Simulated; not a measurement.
# LaBi2O4I, a composed functional: a self-consistent calculation at fixed positions

Program: an electronic-structure code (development build), plane waves with its own PAW datasets. The cell is strained, with displaced atoms. It was generated, and needn't be a real material.

## Input

Lengths are in Å, energies in eV and positions fractional. Keys for the starting density, mixing and convergence are left out.

```yaml
crystal:
  lattice:
    - [4.061031, -0.016493, -0.007656]
    - [-0.016493, 4.085482, 0.002608]
    - [-0.018477, 0.006295, 9.790579]
  atoms:
    - { symbol: La, position: [0.027696, 0.978209, 0.01401] }
    - { symbol: Bi, position: [0.503833, 0.508155, 0.732274] }
    - { symbol: Bi, position: [0.506399, 0.47278, 0.286797] }
    - { symbol: O, position: [0.476659, 0.966691, 0.842221] }
    - { symbol: O, position: [0.993665, 0.478211, 0.812862] }
    - { symbol: O, position: [0.480468, 0.968808, 0.165573] }
    - { symbol: O, position: [0.982056, 0.505185, 0.124969] }
    - { symbol: I, position: [0.951233, 0.901737, 0.531047] }
kpoints:
  mp_grid: { grid: [5, 5, 2], shift: [0.5, 0.0, 0.0] }
magnetization:
  spin_polarized: false
scf:
  occupations: { method: fermi_dirac, width: 0.0198 }
  lower_state_search: "off"
hamiltonian:
  pseudopotentials: { kind: paw }
  xc: { exchange: b88, correlation: lyp }
basis:
  ecutwfc: 420
```

## Result

- Free energy: -40931.4397 eV per cell, -5116.4300 eV per atom (its zero depends on the PAW datasets)
- Energy extrapolated to zero smearing: -40931.4397 eV per cell
- Valence electrons: 82
- k-points at the start of the run: 26
- Spin: not polarised

Electrons near each atom are the smooth valence density's integral over a sphere (radii in Å: La 1.40, Bi 1.40, O 0.95, I 1.40). The spheres may overlap, only waves up to 11 Å⁻¹ are summed, and the values aren't ionic charges.

| Atom | Electrons |
|---|---|
| La 1 | 8.26 |
| Bi 2 | 12.80 |
| Bi 3 | 12.49 |
| O 4 | 5.65 |
| O 5 | 5.67 |
| O 6 | 5.63 |
| O 7 | 5.64 |
| I 8 | 15.14 |

Long-wave Fourier components of the smooth valence density, as the integral over the cell of the density times exp(-iG·r), in electrons:

| h k l | d, Å | Re | Im |
|---|---|---|---|
| 0 0 1 | 9.790 | 1.94 | 3.77 |
| 0 0 2 | 4.895 | -10.1 | -5.29 |
| 0 1 0 | 4.085 | -3.81 | 8.50 |
| 1 0 0 | 4.061 | -2.00 | 2.79 |
| 0 1 1 | 3.772 | -3.60 | -5.00 |
| 0 1 -1 | 3.769 | 1.53 | -4.61 |
| 1 0 -1 | 3.756 | -1.82 | -7.62 |
| 1 0 1 | 3.746 | -2.48 | -2.07 |
| 0 0 3 | 3.264 | -13.7 | -1.25 |
| 0 1 2 | 3.139 | 30.2 | 2.61 |
| 0 1 -2 | 3.135 | 23.0 | 10.8 |
| 1 0 -2 | 3.131 | 28.1 | 9.99 |
| 1 0 2 | 3.120 | 31.0 | -5.62 |
| 1 -1 0 | 2.892 | 10.2 | -5.16 |

This state isn't known to be the ground state.
